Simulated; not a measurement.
# Sb2AsPt2, a composed functional: a self-consistent calculation at fixed positions

Program: an electronic-structure code (development build), plane waves with its own PAW datasets. The cell is a known structure type with other elements put in, then strained and with its atoms displaced. It was generated, and needn't be a real material.

## Input

Lengths are in Å, energies in eV and positions fractional. Keys for the starting density, mixing and convergence are left out.

```yaml
crystal:
  lattice:
    - [-0.009314, 4.325224, -0.027304]
    - [4.174572, -0.009314, 0.155179]
    - [1.903695, 2.18944, -4.786013]
  atoms:
    - { symbol: Sb, position: [0.372146, 0.365018, 0.252521] }
    - { symbol: Sb, position: [0.607641, 0.617645, 0.755894] }
    - { symbol: As, position: [0.002954, 0.981122, 0.000226] }
    - { symbol: Pt, position: [0.748836, 0.247358, 0.51131] }
    - { symbol: Pt, position: [0.240736, 0.747821, 0.491904] }
kpoints:
  mp_grid: { grid: [5, 5, 4], shift: [0.0, 0.5, 0.5] }
magnetization:
  spin_polarized: false
scf:
  occupations: { method: gaussian, width: 0.1736 }
  lower_state_search: "off"
hamiltonian:
  pseudopotentials: { kind: paw }
  xc: { exchange: slater, correlation: pbe }
basis:
  ecutwfc: 420
```

## Result

- Free energy: -41598.0802 eV per cell, -8319.6160 eV per atom (its zero depends on the PAW datasets)
- Energy extrapolated to zero smearing: -41598.0676 eV per cell
- Valence electrons: 81
- k-points at the start of the run: 50
- Spin: not polarised

Electrons near each atom are the smooth valence density's integral over a sphere (radii in Å: Sb 1.40, As 1.40, Pt 1.40). The spheres may overlap, only waves up to 11 Å⁻¹ are summed, and the values aren't ionic charges.

| Atom | Electrons |
|---|---|
| Sb 1 | 13.94 |
| Sb 2 | 13.92 |
| As 3 | 13.73 |
| Pt 4 | 17.53 |
| Pt 5 | 17.52 |

Long-wave Fourier components of the smooth valence density, as its integral over the cell times exp(-iG·r), in electrons:

| h k l | d, Å | Re | Im |
|---|---|---|---|
| 0 0 1 | 4.840 | -16.4 | 0.27 |
| 1 0 1 | 3.967 | -5.29 | -0.82 |
| 0 1 0 | 3.934 | -3.43 | 0.55 |
| 1 0 0 | 3.930 | -3.47 | -1.19 |
| 0 1 1 | 3.728 | -2.08 | 0.91 |
| 1 -1 0 | 3.006 | 5.78 | -1.59 |
| 1 1 1 | 2.995 | 5.85 | 1.78 |
| 0 1 -1 | 2.647 | 19.0 | 1.97 |
| 1 -1 1 | 2.628 | 27.1 | -1.10 |
| 1 0 2 | 2.602 | 23.1 | -0.04 |
| 1 1 0 | 2.599 | 28.1 | 1.85 |
| 1 0 -1 | 2.571 | 19.8 | 0.79 |
| 1 1 2 | 2.498 | 26.0 | 1.30 |
| 1 -1 -1 | 2.485 | 27.2 | -0.65 |

This state isn't known to be the ground state.
